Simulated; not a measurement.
# Gd2O2S, PBE: a self-consistent calculation at fixed positions

Program: an electronic-structure code (development build), plane waves with its own PAW datasets. The cell is strained, with displaced atoms. It was generated, and needn't be a real material.

## Input

Lengths are in Å, energies in eV and positions fractional. Keys for the starting density, mixing and convergence are left out.

```yaml
crystal:
  lattice:
    - [3.797618, -0.013379, 0.03478]
    - [-1.910395, 3.316383, -0.00317]
    - [0.060167, 0.028404, 6.464249]
  atoms:
    - { symbol: Gd, position: [0.336469, 0.657022, 0.281109] }
    - { symbol: Gd, position: [0.679956, 0.336598, 0.722778] }
    - { symbol: O, position: [0.33304, 0.668886, 0.643366] }
    - { symbol: O, position: [0.653438, 0.329751, 0.361473] }
    - { symbol: S, position: [0.996601, 0.99648, 0.001722] }
kpoints:
  mp_grid: { grid: [6, 5, 3], shift: [0.0, 0.0, 0.0] }
magnetization:
  spin_polarized: false
scf:
  occupations: { method: fermi_dirac }
  lower_state_search: "off"
hamiltonian:
  pseudopotentials: { kind: paw }
  xc: pbe
basis:
  ecutwfc: 420
```

## Result

- Free energy: -20696.9537 eV per cell, -4139.3907 eV per atom (its zero depends on the PAW datasets)
- Energy extrapolated to zero smearing: -20696.2312 eV per cell
- Valence electrons: 54
- k-points at the start of the run: 46
- Spin: not polarised

Electrons near each atom are the smooth valence density's integral over a sphere (radii in Å: Gd 1.40, O 0.95, S 1.32). The spheres may overlap, only waves up to 11 Å⁻¹ are summed, and the values aren't ionic charges.

| Atom | Electrons |
|---|---|
| Gd 1 | 15.99 |
| Gd 2 | 15.99 |
| O 3 | 5.70 |
| O 4 | 5.70 |
| S 5 | 5.44 |

Long-wave Fourier components of the smooth valence density, as the integral over the cell of the density times exp(-iG·r), in electrons:

| h k l | d, Å | Re | Im |
|---|---|---|---|
| 0 0 1 | 6.463 | -7.76 | 0.12 |
| 0 1 0 | 3.309 | -13.7 | -0.19 |
| 1 -1 0 | 3.304 | -12.7 | 0.62 |
| 1 0 0 | 3.284 | -12.7 | 0.40 |
| 0 0 2 | 3.232 | -19.7 | 0.50 |
| 0 1 1 | 2.956 | 18.6 | 0.22 |
| 1 -1 1 | 2.956 | 18.9 | -1.75 |
| 1 0 1 | 2.952 | -4.60 | 1.31 |
| 0 1 -1 | 2.935 | -3.72 | -0.23 |
| 1 -1 -1 | 2.928 | -4.38 | 1.44 |
| 1 0 -1 | 2.904 | 19.2 | -0.84 |
| 1 0 2 | 2.327 | 8.42 | -0.99 |
| 1 -1 2 | 2.324 | 10.8 | -0.20 |
| 0 1 2 | 2.322 | 11.6 | -0.20 |

This state isn't known to be the ground state. Spin polarisation was switched off, and a magnetic state may lie much lower.
